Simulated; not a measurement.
# CaN2H, r2SCAN: a self-consistent calculation at fixed positions

Program: an electronic-structure code (development build), plane waves with its own PAW datasets. The cell is a crystal's, with a point defect. It was generated, and needn't be a real material.

## Input

Lengths are in Å, energies in eV and positions fractional. Keys for the starting density, mixing and convergence are left out.

```yaml
crystal:
  lattice:
    - [1.796514, 3.161627, 0.013111]
    - [-1.88575, 3.213147, 0.006879]
    - [0.00848, 0.015705, 4.987581]
  atoms:
    - { symbol: Ca, position: [0.989142, 0.009181, 0.00181] }
    - { symbol: "N", position: [0.34653, 0.329233, 0.225906] }
    - { symbol: "N", position: [0.672116, 0.66711, 0.763547] }
    - { symbol: H, position: [0.326423, 0.338664, 0.426917] }
kpoints:
  mp_grid: { grid: [6, 6, 4], shift: [0.5, 0.0, 0.5] }
magnetization:
  spin_polarized: false
scf:
  occupations: { method: cold, width: 0.0148 }
  lower_state_search: "off"
hamiltonian:
  pseudopotentials: { kind: paw }
  xc: r2scan
basis:
  ecutwfc: 500
```

## Result

- Free energy: -2603.5292 eV per cell, -650.8823 eV per atom (its zero depends on the PAW datasets)
- Energy extrapolated to zero smearing: -2603.5291 eV per cell
- Valence electrons: 21
- k-points at the start of the run: 72
- Spin: not polarised

Electrons near each atom are the smooth valence density's integral over a sphere (radii in Å: Ca 1.40, N 1.02, H 0.66). The spheres may overlap, only waves up to 11 Å⁻¹ are summed, and the values aren't ionic charges.

| Atom | Electrons |
|---|---|
| Ca 1 | 8.63 |
| N 2 | 4.83 |
| N 3 | 4.34 |
| H 4 | 0.98 |

Long-wave Fourier components of the smooth valence density, as the integral over the cell of the density times exp(-iG·r), in electrons:

| h k l | d, Å | Re | Im |
|---|---|---|---|
| 0 0 1 | 4.987 | 8.09 | -0.45 |
| 0 1 0 | 3.227 | 2.15 | -1.00 |
| 1 1 0 | 3.186 | 2.13 | 0.84 |
| 1 0 0 | 3.150 | 1.90 | 0.00 |
| 0 1 1 | 2.709 | -0.45 | -0.06 |
| 0 1 -1 | 2.709 | 10.5 | -0.18 |
| 1 1 1 | 2.693 | 10.4 | -0.24 |
| 1 1 -1 | 2.678 | -0.42 | 0.01 |
| 1 0 1 | 2.671 | -0.37 | 0.98 |
| 1 0 -1 | 2.656 | 10.1 | 0.15 |
| 0 0 2 | 2.494 | -0.32 | -0.12 |
| 0 1 2 | 1.973 | 4.63 | -0.54 |
| 0 1 -2 | 1.973 | 5.90 | -0.25 |
| 1 1 2 | 1.970 | 5.90 | -0.01 |

This state isn't known to be the ground state.
